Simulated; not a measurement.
# Tl3AsS3, r2SCAN with spin-orbit coupling: a self-consistent calculation at fixed positions

Program: an electronic-structure code (development build), plane waves with its own PAW datasets. The cell matches entry 9011432 of the Crystallography Open Database, at 0.984 times its volume per atom.

## Input

Lengths are in Å, energies in eV and positions fractional. Keys for the starting density, mixing and convergence are left out.

```yaml
crystal:
  lattice:
    - [5.963977, 0.0, 0.0]
    - [-1.630882, 5.736654, 0.0]
    - [-1.630882, -2.159153, 5.314818]
  atoms:
    - { symbol: Tl, position: [0.9957, 0.9957, 0.6088] }
    - { symbol: Tl, position: [0.6088, 0.9957, 0.9957] }
    - { symbol: Tl, position: [0.9957, 0.6088, 0.9957] }
    - { symbol: As, position: [0.4458, 0.4458, 0.4458] }
    - { symbol: S, position: [0.431, 0.431, 0.067] }
    - { symbol: S, position: [0.067, 0.431, 0.431] }
    - { symbol: S, position: [0.431, 0.067, 0.431] }
kpoints:
  mp_grid: { grid: [4, 4, 4], shift: [0.5, 0.5, 0.5] }
magnetization:
  noncollinear: true
  spin_orbit: true
scf:
  occupations: { method: fermi_dirac }
hamiltonian:
  pseudopotentials: { kind: paw_fr }
  xc: r2scan
basis:
  ecutwfc: 500
```

## Result

- Free energy: -41857.4993 eV per cell, -5979.6428 eV per atom (its zero depends on the PAW datasets)
- Energy extrapolated to zero smearing: -41857.4990 eV per cell
- Valence electrons: 72
- k-points at the start of the run: 10
- Spin: spinor wavefunctions, with every site's spin moment under 0.01 μB

Electrons near each atom are the smooth valence density's integral over a sphere (radii in Å: Tl 1.40, As 1.40, S 1.32). The spheres may overlap, only waves up to 11 Å⁻¹ are summed, and the values aren't ionic charges.

| Atom | Electrons |
|---|---|
| Tl 1 | 11.18 |
| Tl 2 | 11.18 |
| Tl 3 | 11.18 |
| As 4 | 14.33 |
| S 5 | 5.34 |
| S 6 | 5.34 |
| S 7 | 5.34 |

Long-wave Fourier components of the smooth valence density, as its integral over the cell times exp(-iG·r), in electrons:

| h k l | d, Å | Re | Im |
|---|---|---|---|
| 0 0 1 | 5.315 | -3.73 | -2.99 |
| 0 1 0 | 5.315 | -3.73 | -2.99 |
| 1 0 0 | 5.315 | -3.73 | -2.99 |
| 0 1 -1 | 4.759 | 6.02 | 0.00 |
| 1 0 -1 | 4.759 | 6.02 | 0.00 |
| 1 -1 0 | 4.759 | 6.02 | 0.00 |
| 1 -1 1 | 3.545 | -21.7 | 1.62 |
| 1 1 -1 | 3.545 | -21.7 | 1.62 |
| 1 -1 -1 | 3.545 | -21.7 | -1.62 |
| 1 0 1 | 3.203 | -0.35 | 18.0 |
| 0 1 1 | 3.203 | -0.35 | 18.0 |
| 1 1 0 | 3.203 | -0.35 | 18.0 |
| 0 1 -2 | 2.843 | -8.46 | 10.2 |
| 0 2 -1 | 2.843 | -8.46 | -10.2 |

This state isn't known to be the ground state.
